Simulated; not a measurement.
# WBr6Rb2, a composed functional: a self-consistent calculation at fixed positions

Program: an electronic-structure code (development build), plane waves with its own PAW datasets. The cell is a known structure type with other elements put in, then strained and with its atoms displaced. It was generated, and needn't be a real material.

## Input

Lengths are in Å, energies in eV and positions fractional. Keys for the starting density, mixing and convergence are left out.

```yaml
crystal:
  lattice:
    - [-0.013896, 5.246022, 5.048368]
    - [5.321651, -0.091554, 5.126026]
    - [5.153025, 5.155054, 0.077072]
  atoms:
    - { symbol: W, position: [0.011075, 0.010584, 0.999491] }
    - { symbol: Br, position: [0.76128, 0.235091, 0.24616] }
    - { symbol: Br, position: [0.242539, 0.758369, 0.245995] }
    - { symbol: Br, position: [0.242215, 0.747127, 0.786201] }
    - { symbol: Br, position: [0.789937, 0.237016, 0.761043] }
    - { symbol: Br, position: [0.248719, 0.229768, 0.773401] }
    - { symbol: Br, position: [0.786296, 0.754411, 0.231108] }
    - { symbol: Rb, position: [0.240408, 0.275241, 0.231621] }
    - { symbol: Rb, position: [0.741491, 0.704235, 0.788089] }
kpoints:
  mp_grid: { grid: [3, 3, 3], shift: [0.0, 0.5, 0.5] }
magnetization:
  spin_polarized: false
scf:
  occupations: { method: fermi_dirac, width: 0.0915 }
  lower_state_search: "off"
hamiltonian:
  pseudopotentials: { kind: paw }
  xc: { exchange: r2scan, correlation: pbe }
basis:
  ecutwfc: 500
```

## Result

- Free energy: -33715.5248 eV per cell, -3746.1694 eV per atom (its zero depends on the PAW datasets)
- Energy extrapolated to zero smearing: -33715.3991 eV per cell
- Valence electrons: 74
- k-points at the start of the run: 14
- Spin: not polarised

Electrons near each atom are the smooth valence density's integral over a sphere (radii in Å: W 1.40, Br 1.40, Rb 1.40). The spheres may overlap, only waves up to 11 Å⁻¹ are summed, and the values aren't ionic charges.

| Atom | Electrons |
|---|---|
| W 1 | 12.59 |
| Br 2 | 6.22 |
| Br 3 | 6.21 |
| Br 4 | 6.22 |
| Br 5 | 6.26 |
| Br 6 | 6.31 |
| Br 7 | 6.25 |
| Rb 8 | 7.46 |
| Rb 9 | 7.47 |

Long-wave Fourier components of the smooth valence density, as its integral over the cell times exp(-iG·r), in electrons:

| h k l | d, Å | Re | Im |
|---|---|---|---|
| 0 1 0 | 6.106 | 10.5 | -0.78 |
| 1 0 0 | 5.983 | 15.2 | -1.13 |
| 1 1 1 | 5.970 | 15.3 | -1.72 |
| 0 0 1 | 5.850 | 17.3 | -0.35 |
| 1 0 1 | 5.244 | 8.51 | -1.87 |
| 0 1 1 | 5.240 | 8.31 | 0.03 |
| 1 1 0 | 5.047 | 8.61 | -2.86 |
| 1 -1 0 | 3.773 | 11.3 | 0.11 |
| 1 2 1 | 3.691 | 10.8 | -1.06 |
| 1 1 2 | 3.644 | 11.4 | 0.37 |
| 2 1 1 | 3.638 | 11.6 | 1.87 |
| 0 1 -1 | 3.635 | 10.4 | 1.00 |
| 1 0 -1 | 3.582 | 11.2 | -0.02 |
| 0 2 1 | 3.207 | 9.54 | -0.86 |

This state isn't known to be the ground state.
